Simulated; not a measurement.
# Zn6As4, PBE with spin-orbit coupling: a self-consistent calculation at fixed positions

Program: an electronic-structure code (development build), plane waves with its own PAW datasets. The cell is strained, with displaced atoms. It was generated, and needn't be a real material.

## Input

Lengths are in Å, energies in eV and positions fractional. Keys for the starting density, mixing and convergence are left out.

```yaml
crystal:
  lattice:
    - [5.91383, 0.064835, 0.012295]
    - [0.064835, 5.827864, 0.002317]
    - [0.012295, 0.002317, 5.875356]
  atoms:
    - { symbol: Zn, position: [0.008848, 0.505044, 0.49382] }
    - { symbol: Zn, position: [0.994962, 0.505732, 0.011422] }
    - { symbol: Zn, position: [0.503767, 0.996692, 0.514803] }
    - { symbol: Zn, position: [0.002562, 0.014467, 0.507238] }
    - { symbol: Zn, position: [0.491522, 0.995425, 0.004049] }
    - { symbol: Zn, position: [0.505197, 0.50004, 0.000944] }
    - { symbol: As, position: [0.244575, 0.249302, 0.249053] }
    - { symbol: As, position: [0.246467, 0.757191, 0.751954] }
    - { symbol: As, position: [0.75162, 0.747194, 0.247901] }
    - { symbol: As, position: [0.757293, 0.255855, 0.735684] }
kpoints:
  mp_grid: { grid: [3, 3, 3], shift: [0.5, 0.0, 0.5] }
magnetization:
  noncollinear: true
  spin_orbit: true
scf:
  occupations: { method: cold, width: 0.1439 }
hamiltonian:
  pseudopotentials: { kind: paw_fr }
  xc: pbe
basis:
  ecutwfc: 420
```

## Result

- Free energy: -39339.3094 eV per cell, -3933.9309 eV per atom (its zero depends on the PAW datasets)
- Energy extrapolated to zero smearing: -39339.3058 eV per cell
- Valence electrons: 132
- k-points at the start of the run: 14
- Spin: spinor wavefunctions, with every site's spin moment under 0.01 μB

Electrons near each atom are the smooth valence density's integral over a sphere (radii in Å: Zn 1.40, As 1.40). The spheres may overlap, only waves up to 11 Å⁻¹ are summed, and the values aren't ionic charges.

| Atom | Electrons |
|---|---|
| Zn 1 | 11.34 |
| Zn 2 | 11.32 |
| Zn 3 | 11.27 |
| Zn 4 | 11.35 |
| Zn 5 | 11.27 |
| Zn 6 | 11.27 |
| As 7 | 14.29 |
| As 8 | 14.27 |
| As 9 | 14.28 |
| As 10 | 14.24 |

Long-wave Fourier components of the smooth valence density, as its integral over the cell times exp(-iG·r), in electrons:

| h k l | d, Å | Re | Im |
|---|---|---|---|
| 1 0 0 | 5.913 | 1.50 | -0.39 |
| 0 0 1 | 5.875 | -0.75 | -0.09 |
| 0 1 0 | 5.827 | -0.11 | 0.27 |
| 1 1 0 | 4.197 | -19.3 | -3.08 |
| 1 0 1 | 4.176 | -19.3 | -1.51 |
| 1 0 -1 | 4.159 | -19.3 | 0.39 |
| 0 1 1 | 4.139 | -19.0 | 4.82 |
| 0 1 -1 | 4.136 | -19.1 | -0.18 |
| 1 -1 0 | 4.105 | -19.1 | -0.48 |
| 1 1 1 | 3.421 | -0.33 | 43.5 |
| 1 1 -1 | 3.409 | -1.73 | -45.0 |
| 1 -1 1 | 3.369 | 1.61 | -44.9 |
| 1 -1 -1 | 3.361 | 0.55 | 40.0 |
| 2 0 0 | 2.956 | 10.1 | -0.71 |

This state isn't known to be the ground state.
